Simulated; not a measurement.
# RbBr, r2SCAN: a self-consistent calculation at fixed positions

Program: an electronic-structure code (development build), plane waves with its own PAW datasets. The cell is a known structure type with other elements put in, at an estimated volume. It was generated, and needn't be a real material.

## Input

Lengths are in Å, energies in eV and positions fractional. Keys for the starting density, mixing and convergence are left out.

```yaml
crystal:
  lattice:
    - [3.809267, 0.0, 0.0]
    - [0.0, 3.809267, 0.0]
    - [0.0, 0.0, 3.809267]
  atoms:
    - { symbol: Rb, position: [0.0, 0.0, 0.0] }
    - { symbol: Br, position: [0.5, 0.5, 0.5] }
kpoints:
  mp_grid: { grid: [5, 5, 5], shift: [0.5, 0.5, 0.5] }
magnetization:
  spin_polarized: false
scf:
  occupations: { method: gaussian, width: 0.0902 }
  lower_state_search: "off"
hamiltonian:
  pseudopotentials: { kind: paw }
  xc: r2scan
basis:
  ecutwfc: 500
```

## Result

- Free energy: -6074.5077 eV per cell, -3037.2538 eV per atom (its zero depends on the PAW datasets)
- Energy extrapolated to zero smearing: -6074.5077 eV per cell
- Valence electrons: 16
- k-points at the start of the run: 10
- Spin: not polarised

Electrons near each atom are the smooth valence density's integral over a sphere (radii in Å: Rb 1.40, Br 1.40). The spheres may overlap, only waves up to 11 Å⁻¹ are summed, and the values aren't ionic charges.

| Atom | Electrons |
|---|---|
| Rb 1 | 7.51 |
| Br 2 | 6.21 |

Long-wave Fourier components of the smooth valence density, as its integral over the cell times exp(-iG·r), in electrons:

| h k l | d, Å | Re | Im |
|---|---|---|---|
| 0 0 1 | 3.809 | 1.19 | 0.00 |
| 0 1 0 | 3.809 | 1.19 | 0.00 |
| 1 0 0 | 3.809 | 1.19 | 0.00 |
| 0 1 1 | 2.694 | 5.89 | 0.00 |
| 0 1 -1 | 2.694 | 5.89 | 0.00 |
| 1 0 1 | 2.694 | 5.89 | 0.00 |
| 1 0 -1 | 2.694 | 5.89 | 0.00 |
| 1 1 0 | 2.694 | 5.89 | 0.00 |
| 1 -1 0 | 2.694 | 5.89 | 0.00 |
| 1 1 1 | 2.199 | 1.24 | 0.00 |
| 1 1 -1 | 2.199 | 1.24 | 0.00 |
| 1 -1 1 | 2.199 | 1.24 | 0.00 |
| 1 -1 -1 | 2.199 | 1.24 | 0.00 |
| 0 0 2 | 1.905 | 2.08 | 0.00 |

This state isn't known to be the ground state.
